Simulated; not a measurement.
# Sn2Ir2Lu, PBE: a self-consistent calculation at fixed positions

Program: an electronic-structure code (development build), plane waves with its own PAW datasets. The cell is a known structure type with other elements put in, at an estimated volume. It was generated, and needn't be a real material.

## Input

Lengths are in Å, energies in eV and positions fractional. Keys for the starting density, mixing and convergence are left out.

```yaml
crystal:
  lattice:
    - [0.0, 4.233601, 0.0]
    - [4.233601, 0.0, 0.0]
    - [2.1168, 2.1168, -5.208167]
  atoms:
    - { symbol: Sn, position: [0.372, 0.372, 0.256] }
    - { symbol: Sn, position: [0.628, 0.628, 0.744] }
    - { symbol: Ir, position: [0.75, 0.25, 0.5] }
    - { symbol: Ir, position: [0.25, 0.75, 0.5] }
    - { symbol: Lu, position: [0.0, 0.0, 0.0] }
kpoints:
  mp_grid: { grid: [5, 5, 4], shift: [0.0, 0.0, 0.0] }
magnetization:
  spin_polarized: false
scf:
  occupations: { method: fermi_dirac }
  lower_state_search: "off"
hamiltonian:
  pseudopotentials: { kind: paw }
  xc: pbe
basis:
  ecutwfc: 420
```

## Result

- Free energy: -50651.6070 eV per cell, -10130.3214 eV per atom (its zero depends on the PAW datasets)
- Energy extrapolated to zero smearing: -50651.5710 eV per cell
- Valence electrons: 87
- k-points at the start of the run: 33
- Spin: not polarised

Electrons near each atom are the smooth valence density's integral over a sphere (radii in Å: Sn 1.40, Ir 1.40, Lu 1.40). The spheres may overlap, only waves up to 11 Å⁻¹ are summed, and the values aren't ionic charges.

| Atom | Electrons |
|---|---|
| Sn 1 | 13.00 |
| Sn 2 | 13.00 |
| Ir 3 | 16.35 |
| Ir 4 | 16.35 |
| Lu 5 | 22.77 |

Long-wave Fourier components of the smooth valence density, as its integral over the cell times exp(-iG·r), in electrons:

| h k l | d, Å | Re | Im |
|---|---|---|---|
| 0 0 1 | 5.208 | -7.60 | 0.00 |
| 0 1 0 | 3.922 | 5.79 | 0.00 |
| 1 0 0 | 3.922 | 5.79 | 0.00 |
| 0 1 1 | 3.922 | 5.79 | 0.00 |
| 1 0 1 | 3.922 | 5.79 | 0.00 |
| 1 1 1 | 2.994 | 13.4 | 0.00 |
| 1 -1 0 | 2.994 | 13.4 | 0.00 |
| 0 1 -1 | 2.685 | 26.9 | 0.00 |
| 1 0 -1 | 2.685 | 26.9 | 0.00 |
| 0 1 2 | 2.685 | 26.9 | 0.00 |
| 1 0 2 | 2.685 | 26.9 | 0.00 |
| 0 0 2 | 2.604 | 18.2 | 0.00 |
| 1 1 0 | 2.595 | 32.0 | 0.00 |
| 1 -1 1 | 2.595 | 32.0 | 0.00 |

This state isn't known to be the ground state.
